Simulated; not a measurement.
# Mg2Si2Ce, PBE +U: a self-consistent calculation at fixed positions

Program: an electronic-structure code (development build), plane waves with its own PAW datasets. The cell is strained, with displaced atoms. It was generated, and needn't be a real material.

## Input

Lengths are in Å, energies in eV and positions fractional. Keys for the starting density, mixing and convergence are left out.

```yaml
crystal:
  lattice:
    - [4.24537, -0.006543, 0.10643]
    - [-0.006543, 4.275983, -0.076706]
    - [0.144369, -0.104049, 5.544029]
  atoms:
    - { symbol: Mg, position: [0.954032, 0.509468, 0.481135] }
    - { symbol: Mg, position: [0.484414, 0.999502, 0.480162] }
    - { symbol: Si, position: [0.503405, 0.481918, 0.242162] }
    - { symbol: Si, position: [0.475006, 0.527776, 0.778879] }
    - { symbol: Ce, position: [0.014656, 0.001154, 0.006549] }
kpoints:
  mp_grid: { grid: [4, 4, 3], shift: [0.0, 0.0, 0.0] }
magnetization:
  spin_polarized: true
scf:
  occupations: { method: tetrahedron }
hamiltonian:
  pseudopotentials: { kind: paw }
  xc: pbe
  hubbard:
    projectors: all-electron-ortho-atomic
    sites: [{ species: Ce, l: f, u: 8.08, j: 0.8 }]
basis:
  ecutwfc: 420
```

## Result

- Free energy: -11695.3647 eV per cell, -2339.0729 eV per atom (its zero depends on the PAW datasets)
- Valence electrons: 40
- k-points at the start of the run: 26
- Spin: collinear
- Total spin moment of the cell: about -1.1 μB

Electrons near each atom are the smooth valence density's integral over a sphere (radii in Å: Mg 1.40, Si 1.40, Ce 1.40). The spheres may overlap, only waves up to 11 Å⁻¹ are summed, and the values aren't ionic charges. The spin moments are the program's own, from other spheres that don't overlap.

| Atom | Electrons | Spin moment, μB |
|---|---|---|
| Mg 1 | 9.29 | 0.00 |
| Mg 2 | 9.25 | 0.00 |
| Si 3 | 3.50 | 0.00 |
| Si 4 | 3.35 | 0.00 |
| Ce 5 | 9.30 | -1.00 |

Eigenvalues of the Hubbard occupation matrices (spin up; spin down):

- Ce 5 4f: 0.00 0.00 0.00 0.00 0.00 0.00 0.01; 0.00 0.00 0.00 0.00 0.00 0.01 0.99

Long-wave Fourier components of the smooth valence density, as its integral over the cell times exp(-iG·r), in electrons:

| h k l | d, Å | Re | Im |
|---|---|---|---|
| 0 0 1 | 5.536 | -8.04 | -2.53 |
| 0 1 0 | 4.274 | 2.80 | 0.60 |
| 1 0 0 | 4.241 | 2.42 | 0.58 |
| 1 0 1 | 3.453 | 5.99 | -2.09 |
| 0 1 -1 | 3.445 | 5.69 | -0.24 |
| 0 1 1 | 3.325 | 4.65 | -0.68 |
| 1 0 -1 | 3.287 | 4.80 | -1.83 |
| 1 -1 0 | 3.013 | -7.11 | -3.31 |
| 1 1 0 | 3.008 | -7.28 | -2.73 |
| 0 0 2 | 2.768 | 15.4 | 3.25 |
| 1 -1 1 | 2.718 | 16.2 | 4.04 |
| 1 1 1 | 2.655 | 16.6 | 3.28 |
| 1 1 -1 | 2.631 | 16.9 | 0.42 |
| 1 -1 -1 | 2.580 | 16.8 | 1.29 |

This state isn't known to be the ground state. An open f shell has many self-consistent states, and a run often ends in a higher one.
